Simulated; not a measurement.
# SrAs3Rh6, r2SCAN: a self-consistent calculation at fixed positions

Program: an electronic-structure code (development build), plane waves with its own PAW datasets. The cell is a crystal's, with a point defect. It was generated, and needn't be a real material.

## Input

Lengths are in Å, energies in eV and positions fractional. Keys for the starting density, mixing and convergence are left out.

```yaml
crystal:
  lattice:
    - [7.347442, -0.02973, 0.061942]
    - [-3.699468, 6.424759, -0.062678]
    - [0.032826, -0.019402, 3.950487]
  atoms:
    - { symbol: Sr, position: [0.045194, 0.017969, 0.940182] }
    - { symbol: As, position: [0.767889, 0.215118, 0.513074] }
    - { symbol: As, position: [0.403087, 0.204583, 0.511263] }
    - { symbol: As, position: [0.828598, 0.618191, 0.432811] }
    - { symbol: Rh, position: [0.549814, 0.475788, 0.925868] }
    - { symbol: Rh, position: [0.939766, 0.467402, 0.005491] }
    - { symbol: Rh, position: [0.584994, 0.084215, 0.024814] }
    - { symbol: Rh, position: [0.161401, 0.799002, 0.450704] }
    - { symbol: Rh, position: [0.607619, 0.810151, 0.466412] }
    - { symbol: Rh, position: [0.168849, 0.430503, 0.476744] }
kpoints:
  mp_grid: { grid: [3, 3, 5], shift: [0.0, 0.0, 0.5] }
magnetization:
  spin_polarized: false
scf:
  occupations: { method: fermi_dirac }
  lower_state_search: "off"
hamiltonian:
  pseudopotentials: { kind: paw }
  xc: r2scan
basis:
  ecutwfc: 500
```

## Result

- Free energy: -56640.5771 eV per cell, -5664.0577 eV per atom (its zero depends on the PAW datasets)
- Energy extrapolated to zero smearing: -56640.4440 eV per cell
- Valence electrons: 157
- k-points at the start of the run: 23
- Spin: not polarised

Electrons near each atom are the smooth valence density's integral over a sphere (radii in Å: Sr 1.40, As 1.40, Rh 1.40). The spheres may overlap, only waves up to 11 Å⁻¹ are summed, and the values aren't ionic charges.

| Atom | Electrons |
|---|---|
| Sr 1 | 8.14 |
| As 2 | 14.61 |
| As 3 | 14.24 |
| As 4 | 14.71 |
| Rh 5 | 16.15 |
| Rh 6 | 16.38 |
| Rh 7 | 16.41 |
| Rh 8 | 16.50 |
| Rh 9 | 16.02 |
| Rh 10 | 16.09 |

Long-wave Fourier components of the smooth valence density, as its integral over the cell times exp(-iG·r), in electrons:

| h k l | d, Å | Re | Im |
|---|---|---|---|
| 0 1 0 | 6.410 | -15.6 | -8.68 |
| 1 -1 0 | 6.396 | -20.3 | -14.0 |
| 1 0 0 | 6.352 | -5.22 | 16.6 |
| 0 0 1 | 3.950 | -28.6 | -5.91 |
| 1 -2 0 | 3.707 | -10.2 | -8.57 |
| 1 1 0 | 3.681 | -15.8 | 8.61 |
| 2 -1 0 | 3.673 | -18.8 | -11.2 |
| 1 -1 1 | 3.390 | 0.07 | 3.67 |
| 0 1 -1 | 3.377 | -11.8 | -11.3 |
| 1 0 1 | 3.369 | -3.69 | 5.88 |
| 0 1 1 | 3.348 | 7.22 | -13.8 |
| 1 0 -1 | 3.340 | -4.66 | 16.7 |
| 1 -1 -1 | 3.332 | -0.18 | -14.0 |
| 0 2 0 | 3.205 | 3.79 | -0.54 |

This state isn't known to be the ground state.
